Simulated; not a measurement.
# Se4Cl4Nb2, PBE: a self-consistent calculation at fixed positions

Program: an electronic-structure code (development build), plane waves with its own PAW datasets. The cell is a known structure type with other elements put in, at an estimated volume. It was generated, and needn't be a real material.

## Input

Lengths are in Å, energies in eV and positions fractional. Keys for the starting density, mixing and convergence are left out.

```yaml
crystal:
  lattice:
    - [-0.773124, 0.0, 6.388768]
    - [-0.386562, -5.675003, 3.194384]
    - [6.04933, 0.0, 3.194384]
  atoms:
    - { symbol: Se, position: [0.856, 0.0, 0.326] }
    - { symbol: Se, position: [0.144, 0.0, 0.674] }
    - { symbol: Cl, position: [0.431, 0.584, 0.234] }
    - { symbol: Cl, position: [0.985, 0.584, 0.766] }
    - { symbol: Cl, position: [0.569, 0.416, 0.766] }
    - { symbol: Cl, position: [0.015, 0.416, 0.234] }
    - { symbol: Nb, position: [0.13, 0.74, 0.0] }
    - { symbol: Nb, position: [0.87, 0.26, 0.0] }
    - { symbol: Se, position: [0.657, 0.0, 0.146] }
    - { symbol: Se, position: [0.343, 0.0, 0.854] }
kpoints:
  mp_grid: { grid: [4, 3, 3], shift: [0.0, 0.5, 0.5] }
magnetization:
  spin_polarized: false
scf:
  occupations: { method: fermi_dirac, width: 0.0215 }
  lower_state_search: "off"
hamiltonian:
  pseudopotentials: { kind: paw }
  xc: pbe
basis:
  ecutwfc: 420
```

## Result

- Free energy: -35306.8972 eV per cell, -3530.6897 eV per atom (its zero depends on the PAW datasets)
- Energy extrapolated to zero smearing: -35306.8972 eV per cell
- Valence electrons: 118
- k-points at the start of the run: 19
- Spin: not polarised

Electrons near each atom are the smooth valence density's integral over a sphere (radii in Å: Se 1.40, Cl 1.28, Nb 1.40). The spheres may overlap, only waves up to 11 Å⁻¹ are summed, and the values aren't ionic charges.

| Atom | Electrons |
|---|---|
| Se 1 | 15.45 |
| Se 2 | 15.45 |
| Cl 3 | 6.21 |
| Cl 4 | 6.21 |
| Cl 5 | 6.21 |
| Cl 6 | 6.21 |
| Nb 7 | 11.43 |
| Nb 8 | 11.43 |
| Se 9 | 15.47 |
| Se 10 | 15.47 |

Long-wave Fourier components of the smooth valence density, as the integral over the cell of the density times exp(-iG·r), in electrons:

| h k l | d, Å | Re | Im |
|---|---|---|---|
| 0 0 1 | 6.389 | 28.6 | 0.00 |
| 0 1 0 | 5.675 | 35.0 | 0.00 |
| 1 0 0 | 5.312 | 16.8 | 0.00 |
| 1 1 0 | 5.312 | 16.8 | 0.00 |
| 1 0 1 | 4.919 | 28.3 | 0.00 |
| 1 1 1 | 4.919 | 28.3 | 0.00 |
| 0 1 1 | 4.243 | 1.27 | 0.00 |
| 0 1 -1 | 4.243 | 1.27 | 0.00 |
| 1 0 -1 | 3.568 | -31.8 | 0.00 |
| 1 1 -1 | 3.568 | -31.8 | 0.00 |
| 1 0 2 | 3.224 | 7.58 | 0.00 |
| 1 1 2 | 3.224 | 7.58 | 0.00 |
| 1 2 0 | 3.202 | -11.1 | 0.00 |
| 1 -1 0 | 3.202 | -11.1 | 0.00 |

This state isn't known to be the ground state.
